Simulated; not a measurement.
# HgAuCs2Br6, PBEsol: a self-consistent calculation at fixed positions

Program: an electronic-structure code (development build), plane waves with its own PAW datasets. The cell is a known structure type with other elements put in, at an estimated volume. It was generated, and needn't be a real material.

## Input

Lengths are in Å, energies in eV and positions fractional. Keys for the starting density, mixing and convergence are left out.

```yaml
crystal:
  lattice:
    - [0.0, 5.564942, 5.564942]
    - [5.564942, 0.0, 5.564942]
    - [5.564942, 5.564942, 0.0]
  atoms:
    - { symbol: Hg, position: [0.0, 0.0, 0.0] }
    - { symbol: Au, position: [0.5, 0.5, 0.5] }
    - { symbol: Cs, position: [0.25, 0.25, 0.25] }
    - { symbol: Cs, position: [0.75, 0.75, 0.75] }
    - { symbol: Br, position: [0.25055, 0.74945, 0.25055] }
    - { symbol: Br, position: [0.25055, 0.74945, 0.74945] }
    - { symbol: Br, position: [0.74945, 0.25055, 0.74945] }
    - { symbol: Br, position: [0.74945, 0.25055, 0.25055] }
    - { symbol: Br, position: [0.25055, 0.25055, 0.74945] }
    - { symbol: Br, position: [0.74945, 0.74945, 0.25055] }
kpoints:
  mp_grid: { grid: [3, 3, 3], shift: [0.0, 0.0, 0.0] }
magnetization:
  spin_polarized: false
scf:
  occupations: { method: fermi_dirac }
  lower_state_search: "off"
hamiltonian:
  pseudopotentials: { kind: paw }
  xc: pbesol
basis:
  ecutwfc: 420
```

## Result

- Free energy: -54274.5578 eV per cell, -5427.4558 eV per atom (its zero depends on the PAW datasets)
- Energy extrapolated to zero smearing: -54274.5009 eV per cell
- Valence electrons: 99
- k-points at the start of the run: 4
- Spin: not polarised

Electrons near each atom are the smooth valence density's integral over a sphere (radii in Å: Hg 1.40, Au 1.40, Cs 1.40, Br 1.40). The spheres may overlap, only waves up to 11 Å⁻¹ are summed, and the values aren't ionic charges.

| Atom | Electrons |
|---|---|
| Hg 1 | 18.46 |
| Au 2 | 17.60 |
| Cs 3 | 6.67 |
| Cs 4 | 6.67 |
| Br 5 | 6.01 |
| Br 6 | 6.01 |
| Br 7 | 6.01 |
| Br 8 | 6.01 |
| Br 9 | 6.01 |
| Br 10 | 6.01 |

Long-wave Fourier components of the smooth valence density, as its integral over the cell times exp(-iG·r), in electrons:

| h k l | d, Å | Re | Im |
|---|---|---|---|
| 0 0 1 | 6.426 | 0.75 | 0.00 |
| 0 1 0 | 6.426 | 0.75 | 0.00 |
| 1 0 0 | 6.426 | 0.75 | 0.00 |
| 1 1 1 | 6.426 | 0.75 | 0.00 |
| 0 1 1 | 5.565 | 31.7 | 0.00 |
| 1 0 1 | 5.565 | 31.7 | 0.00 |
| 1 1 0 | 5.565 | 31.7 | 0.00 |
| 0 1 -1 | 3.935 | 29.6 | 0.00 |
| 1 0 -1 | 3.935 | 29.6 | 0.00 |
| 1 1 2 | 3.935 | 29.6 | 0.00 |
| 1 2 1 | 3.935 | 29.6 | 0.00 |
| 1 -1 0 | 3.935 | 29.6 | 0.00 |
| 2 1 1 | 3.935 | 29.6 | 0.00 |
| 0 1 2 | 3.356 | 0.81 | 0.00 |

This state isn't known to be the ground state.
